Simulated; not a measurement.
# Sr7Se7, PBE: a self-consistent calculation at fixed positions

Program: an electronic-structure code (development build), plane waves with its own PAW datasets. The cell is a slab in vacuum. It was generated, and needn't be a real material.

## Input

Lengths are in Å, energies in eV and positions fractional. Keys for the starting density, mixing and convergence are left out.

```yaml
crystal:
  lattice:
    - [5.883193, 0.0, 0.0]
    - [-0.050523, -4.164626, 0.0]
    - [0.0, 0.0, 22.820175]
  atoms:
    - { symbol: Sr, position: [0.27031, 0.233281, 0.04367] }
    - { symbol: Sr, position: [0.754875, 0.770641, 0.138105] }
    - { symbol: Sr, position: [0.292449, 0.306562, 0.231797] }
    - { symbol: Sr, position: [0.800151, 0.820211, 0.323807] }
    - { symbol: Sr, position: [0.29189, 0.312589, 0.420481] }
    - { symbol: Sr, position: [0.826223, 0.840085, 0.513901] }
    - { symbol: Sr, position: [0.336002, 0.366567, 0.60231] }
    - { symbol: Se, position: [0.77043, 0.264483, 0.047831] }
    - { symbol: Se, position: [0.27586, 0.795755, 0.140155] }
    - { symbol: Se, position: [0.781419, 0.322704, 0.228953] }
    - { symbol: Se, position: [0.287102, 0.817314, 0.331944] }
    - { symbol: Se, position: [0.818813, 0.294983, 0.414] }
    - { symbol: Se, position: [0.321262, 0.84618, 0.510991] }
    - { symbol: Se, position: [0.821205, 0.350072, 0.604165] }
kpoints:
  mp_grid: { grid: [3, 4, 1], shift: [0.0, 0.0, 0.0] }
magnetization:
  spin_polarized: false
scf:
  occupations: { method: fermi_dirac }
  lower_state_search: "off"
hamiltonian:
  pseudopotentials: { kind: paw }
  xc: pbe
basis:
  ecutwfc: 420
```

## Result

- Free energy: -63117.2883 eV per cell, -4508.3777 eV per atom (its zero depends on the PAW datasets)
- Energy extrapolated to zero smearing: -63117.2882 eV per cell
- Valence electrons: 182
- k-points at the start of the run: 7
- Spin: not polarised

Electrons near each atom are the smooth valence density's integral over a sphere (radii in Å: Sr 1.40, Se 1.40). The spheres may overlap, only waves up to 11 Å⁻¹ are summed, and the values aren't ionic charges.

| Atom | Electrons |
|---|---|
| Sr 1 | 8.06 |
| Sr 2 | 8.18 |
| Sr 3 | 8.13 |
| Sr 4 | 8.14 |
| Sr 5 | 8.18 |
| Sr 6 | 8.14 |
| Sr 7 | 8.08 |
| Se 8 | 15.12 |
| Se 9 | 15.23 |
| Se 10 | 15.25 |
| Se 11 | 15.23 |
| Se 12 | 15.23 |
| Se 13 | 15.25 |
| Se 14 | 15.13 |

Long-wave Fourier components of the smooth valence density, as its integral over the cell times exp(-iG·r), in electrons:

| h k l | d, Å | Re | Im |
|---|---|---|---|
| 0 0 1 | 22.820 | -36.3 | -70.7 |
| 0 0 2 | 11.410 | 22.3 | -29.7 |
| 0 0 3 | 7.607 | -4.81 | -2.23 |
| 1 0 0 | 5.883 | 2.49 | 6.84 |
| 0 0 4 | 5.705 | -10.7 | -21.0 |
| 1 0 1 | 5.697 | -5.04 | 4.10 |
| 1 0 -1 | 5.697 | 0.31 | 2.90 |
| 1 0 2 | 5.229 | 6.58 | 2.65 |
| 1 0 -2 | 5.229 | -6.26 | -0.75 |
| 1 0 3 | 4.654 | 1.61 | 9.33 |
| 1 0 -3 | 4.654 | 8.51 | 11.1 |
| 0 0 5 | 4.564 | 14.3 | -5.85 |
| 0 1 0 | 4.165 | -3.09 | -18.2 |
| 0 1 1 | 4.097 | 7.05 | -10.9 |

This state isn't known to be the ground state.
